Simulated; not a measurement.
# Ni4Si2S8, a composed functional: a self-consistent calculation at fixed positions

Program: an electronic-structure code (development build), plane waves with its own PAW datasets. The cell is a known structure type with other elements put in, at an estimated volume. It was generated, and needn't be a real material.

## Input

Lengths are in Å, energies in eV and positions fractional. Keys for the starting density, mixing and convergence are left out.

```yaml
crystal:
  lattice:
    - [0.0, 4.89070473, 4.89070473]
    - [4.89070473, 0.0, 4.89070473]
    - [4.89070473, 4.89070473, 0.0]
  atoms:
    - { symbol: Ni, position: [0.625, 0.625, 0.625] }
    - { symbol: Ni, position: [0.125, 0.625, 0.625] }
    - { symbol: Ni, position: [0.625, 0.625, 0.125] }
    - { symbol: Ni, position: [0.625, 0.125, 0.625] }
    - { symbol: Si, position: [0.0, 0.0, 0.0] }
    - { symbol: Si, position: [0.25, 0.25, 0.25] }
    - { symbol: S, position: [0.3685, 0.3685, 0.3685] }
    - { symbol: S, position: [0.3555, 0.8815, 0.8815] }
    - { symbol: S, position: [0.3685, 0.3685, 0.8945] }
    - { symbol: S, position: [0.8815, 0.3555, 0.8815] }
    - { symbol: S, position: [0.8945, 0.3685, 0.3685] }
    - { symbol: S, position: [0.8815, 0.8815, 0.8815] }
    - { symbol: S, position: [0.3685, 0.8945, 0.3685] }
    - { symbol: S, position: [0.8815, 0.8815, 0.3555] }
kpoints:
  mp_grid: { grid: [3, 3, 3], shift: [0.0, 0.0, 0.0] }
magnetization:
  spin_polarized: false
scf:
  occupations: { method: fermi_dirac, width: 0.0202 }
  lower_state_search: "off"
hamiltonian:
  pseudopotentials: { kind: paw }
  xc:
    exchange: { pbe: { weight: 1.0, kappa: 0.655, mu: 0.1457 } }
    correlation: lyp
basis:
  ecutwfc: 420
```

## Result

- Free energy: -31582.1234 eV per cell, -2255.8660 eV per atom (its zero depends on the PAW datasets)
- Energy extrapolated to zero smearing: -31582.1103 eV per cell
- Valence electrons: 128
- k-points at the start of the run: 4
- Spin: not polarised

Electrons near each atom are the smooth valence density's integral over a sphere (radii in Å: Ni 1.38, Si 1.40, S 1.32). The spheres may overlap, only waves up to 11 Å⁻¹ are summed, and the values aren't ionic charges.

| Atom | Electrons |
|---|---|
| Ni 1 | 17.32 |
| Ni 2 | 17.32 |
| Ni 3 | 17.32 |
| Ni 4 | 17.32 |
| Si 5 | 4.80 |
| Si 6 | 4.80 |
| S 7 | 5.52 |
| S 8 | 5.52 |
| S 9 | 5.52 |
| S 10 | 5.52 |
| S 11 | 5.52 |
| S 12 | 5.52 |
| S 13 | 5.52 |
| S 14 | 5.52 |

Long-wave Fourier components of the smooth valence density, as its integral over the cell times exp(-iG·r), in electrons:

| h k l | d, Å | Re | Im |
|---|---|---|---|
| 0 0 1 | 5.647 | -18.8 | 18.8 |
| 0 1 0 | 5.647 | -18.8 | 18.8 |
| 1 0 0 | 5.647 | -18.8 | 18.8 |
| 1 1 1 | 5.647 | -18.8 | -18.8 |
| 0 1 -1 | 3.458 | 2.92 | 0.00 |
| 1 0 -1 | 3.458 | 2.92 | 0.00 |
| 1 1 2 | 3.458 | 2.92 | 0.00 |
| 1 2 1 | 3.458 | 2.92 | 0.00 |
| 1 -1 0 | 3.458 | 2.92 | 0.00 |
| 2 1 1 | 3.458 | 2.92 | 0.00 |
| 0 1 2 | 2.949 | 20.4 | 20.4 |
| 0 2 1 | 2.949 | 20.4 | 20.4 |
| 1 0 2 | 2.949 | 20.4 | 20.4 |
| 1 1 -1 | 2.949 | 20.4 | -20.4 |

This state isn't known to be the ground state.
